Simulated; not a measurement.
# C4Tl2Fe2, r2SCAN0: a self-consistent calculation at fixed positions

Program: an electronic-structure code (development build), plane waves with its own PAW datasets. The cell is a known structure type with other elements put in, at an estimated volume. It was generated, and needn't be a real material.

## Input

Lengths are in Å, energies in eV and positions fractional. Keys for the starting density, mixing and convergence are left out.

```yaml
crystal:
  lattice:
    - [0.0, 4.609074, 0.0]
    - [5.025905, -2.304537, 0.0]
    - [2.817697, 0.0, -5.262706]
  atoms:
    - { symbol: C, position: [0.5357, 0.0714, 0.7101] }
    - { symbol: C, position: [0.4643, 0.9286, 0.2899] }
    - { symbol: Tl, position: [0.1752, 0.3504, 0.3686] }
    - { symbol: Tl, position: [0.8248, 0.6496, 0.6314] }
    - { symbol: Fe, position: [0.2493, 0.0, 0.0] }
    - { symbol: Fe, position: [0.7507, 0.0, 0.0] }
    - { symbol: C, position: [0.1783, 0.3566, 0.9093] }
    - { symbol: C, position: [0.8217, 0.6434, 0.0907] }
kpoints:
  mp_grid: { grid: [3, 3, 2], shift: [0, 0, 0] }
magnetization:
  spin_polarized: false
scf:
  occupations: { method: fermi_dirac }
hamiltonian:
  pseudopotentials: { kind: paw }
  xc: r2scan0
basis:
  ecutwfc: 500
```

## Result

The hybrid ran on the mesh above. Its free energy and density were then corrected to a 5×4×4 mesh, by adding the change that an r2SCAN run showed between the two meshes.

- Free energy: -32866.4576 eV per cell, -4108.3072 eV per atom (its zero depends on the PAW datasets)
- Valence electrons: 74
- k-points at the start of the run: 8
- Spin: not polarised

Electrons near each atom are the smooth valence density's integral over a sphere (radii in Å: C 1.06, Tl 1.40, Fe 1.40). The spheres may overlap, only waves up to 11 Å⁻¹ are summed, and the values aren't ionic charges.

| Atom | Electrons |
|---|---|
| C 1 | 3.41 |
| C 2 | 3.41 |
| Tl 3 | 11.16 |
| Tl 4 | 11.16 |
| Fe 5 | 16.67 |
| Fe 6 | 16.67 |
| C 7 | 3.42 |
| C 8 | 3.42 |

Long-wave Fourier components of the smooth valence density, as its integral over the cell times exp(-iG·r), in electrons:

| h k l | d, Å | Re | Im |
|---|---|---|---|
| 0 0 1 | 5.263 | 18.4 | 0.00 |
| 0 1 1 | 4.635 | 24.1 | 0.00 |
| 0 1 0 | 4.431 | 17.7 | 0.00 |
| 1 0 0 | 4.089 | 4.99 | 0.00 |
| 1 -1 0 | 4.089 | 4.99 | 0.00 |
| 1 0 1 | 3.635 | -10.8 | 0.00 |
| 1 -1 -1 | 3.635 | -10.8 | 0.00 |
| 0 1 2 | 2.957 | 31.9 | 0.00 |
| 1 0 -1 | 2.934 | 6.22 | 0.00 |
| 1 -1 1 | 2.934 | 6.22 | 0.00 |
| 0 1 -1 | 2.800 | 27.9 | 0.00 |
| 1 1 1 | 2.701 | 4.45 | 0.00 |
| 1 -2 -1 | 2.701 | 4.45 | 0.00 |
| 0 0 2 | 2.631 | 18.5 | 0.00 |

This state isn't known to be the ground state.
